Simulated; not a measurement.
# O3IrHf, r2SCAN50: a self-consistent calculation at fixed positions

Program: an electronic-structure code (development build), plane waves with its own PAW datasets. The cell is a known structure type with other elements put in, at an estimated volume. It was generated, and needn't be a real material.

## Input

Lengths are in Å, energies in eV and positions fractional. Keys for the starting density, mixing and convergence are left out.

```yaml
crystal:
  lattice:
    - [3.72252107, 0.0, 0.0]
    - [0.0, 3.72252107, 0.0]
    - [0.0, 0.0, 3.72252107]
  atoms:
    - { symbol: O, position: [0.5, 0.0, 0.0] }
    - { symbol: O, position: [0.0, 0.5, 0.0] }
    - { symbol: O, position: [0.0, 0.0, 0.5] }
    - { symbol: Ir, position: [0.5, 0.5, 0.5] }
    - { symbol: Hf, position: [0.0, 0.0, 0.0] }
kpoints:
  mp_grid: { grid: [3, 3, 3], shift: [0, 0, 0] }
magnetization:
  spin_polarized: false
scf:
  occupations: { method: gaussian, width: 0.0115 }
hamiltonian:
  pseudopotentials: { kind: paw }
  xc: r2scan50
basis:
  ecutwfc: 500
```

## Result

The hybrid ran on the mesh above. Its free energy and density were then corrected to a 5×5×5 mesh, by adding the change that an r2SCAN run showed between the two meshes.

- Free energy: -29361.7029 eV per cell, -5872.3406 eV per atom (its zero depends on the PAW datasets)
- Valence electrons: 61
- k-points at the start of the run: 4
- Spin: not polarised

Electrons near each atom are the smooth valence density's integral over a sphere (radii in Å: O 0.95, Ir 1.40, Hf 1.40). The spheres may overlap, only waves up to 11 Å⁻¹ are summed, and the values aren't ionic charges.

| Atom | Electrons |
|---|---|
| O 1 | 5.99 |
| O 2 | 5.99 |
| O 3 | 5.99 |
| Ir 4 | 15.35 |
| Hf 5 | 26.39 |

Long-wave Fourier components of the smooth valence density, as its integral over the cell times exp(-iG·r), in electrons:

| h k l | d, Å | Re | Im |
|---|---|---|---|
| 0 0 1 | 3.723 | 12.9 | 0.00 |
| 0 1 0 | 3.723 | 12.9 | 0.00 |
| 1 0 0 | 3.723 | 12.9 | 0.00 |
| 0 1 1 | 2.632 | 20.4 | 0.00 |
| 0 1 -1 | 2.632 | 20.4 | 0.00 |
| 1 0 1 | 2.632 | 20.4 | 0.00 |
| 1 0 -1 | 2.632 | 20.4 | 0.00 |
| 1 1 0 | 2.632 | 20.4 | 0.00 |
| 1 -1 0 | 2.632 | 20.4 | 0.00 |
| 1 1 1 | 2.149 | -3.43 | 0.00 |
| 1 1 -1 | 2.149 | -3.43 | 0.00 |
| 1 -1 1 | 2.149 | -3.43 | 0.00 |
| 1 -1 -1 | 2.149 | -3.43 | 0.00 |
| 0 0 2 | 1.861 | 24.8 | 0.00 |

This state isn't known to be the ground state.
